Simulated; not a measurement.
# K2TiF5, PBE: a self-consistent calculation at fixed positions

Program: an electronic-structure code (development build), plane waves with its own PAW datasets. The cell is a crystal's, with a point defect. It was generated, and needn't be a real material.

## Input

Lengths are in Å, energies in eV and positions fractional. Keys for the starting density, mixing and convergence are left out.

```yaml
crystal:
  lattice:
    - [2.86616, 5.122463, -0.057733]
    - [-2.865374, 5.122009, -0.003295]
    - [-0.044264, -0.028649, 4.670008]
  atoms:
    - { symbol: K, position: [0.353516, 0.318633, 0.665339] }
    - { symbol: K, position: [0.668722, 0.655892, 0.296014] }
    - { symbol: Ti, position: [0.998753, 0.989682, 0.999082] }
    - { symbol: F, position: [0.14458, 0.176704, 0.225022] }
    - { symbol: F, position: [0.686735, 0.152381, 0.201835] }
    - { symbol: F, position: [0.14945, 0.687252, 0.205741] }
    - { symbol: F, position: [0.86475, 0.844993, 0.771294] }
    - { symbol: F, position: [0.850557, 0.301732, 0.767488] }
kpoints:
  mp_grid: { grid: [4, 4, 4], shift: [0.5, 0.0, 0.0] }
magnetization:
  spin_polarized: false
scf:
  occupations: { method: fermi_dirac }
  lower_state_search: "off"
hamiltonian:
  pseudopotentials: { kind: paw }
  xc: pbe
total_charge: 2
basis:
  ecutwfc: 420
```

## Result

- Free energy: -9632.8615 eV per cell, -1204.1077 eV per atom (its zero depends on the PAW datasets)
- Energy extrapolated to zero smearing: -9632.7350 eV per cell
- Valence electrons: 63
- k-points at the start of the run: 32
- Spin: not polarised

Electrons near each atom are the smooth valence density's integral over a sphere (radii in Å: K 1.40, Ti 1.40, F 0.96). The spheres may overlap, only waves up to 11 Å⁻¹ are summed, and the values aren't ionic charges.

| Atom | Electrons |
|---|---|
| K 1 | 7.77 |
| K 2 | 7.76 |
| Ti 3 | 12.21 |
| F 4 | 6.53 |
| F 5 | 6.59 |
| F 6 | 6.64 |
| F 7 | 6.64 |
| F 8 | 6.57 |

Long-wave Fourier components of the smooth valence density, as its integral over the cell times exp(-iG·r), in electrons:

| h k l | d, Å | Re | Im |
|---|---|---|---|
| 1 1 0 | 5.122 | 8.89 | 6.89 |
| 0 1 0 | 5.001 | 8.06 | -5.89 |
| 1 0 0 | 5.001 | 15.0 | 6.42 |
| 0 0 1 | 4.669 | 9.83 | -6.55 |
| 1 1 -1 | 3.471 | 17.2 | 3.11 |
| 1 0 -1 | 3.452 | 16.3 | -0.58 |
| 0 1 1 | 3.431 | 16.0 | -0.20 |
| 1 1 1 | 3.430 | 5.49 | 0.43 |
| 0 1 -1 | 3.395 | 5.54 | 2.23 |
| 1 0 1 | 3.375 | 7.51 | 3.91 |
| 1 2 0 | 2.933 | 1.21 | 3.19 |
| 2 1 0 | 2.933 | 12.3 | 2.60 |
| 1 -1 0 | 2.865 | 11.6 | 0.13 |
| 2 2 0 | 2.561 | -12.2 | 6.51 |

This state isn't known to be the ground state.
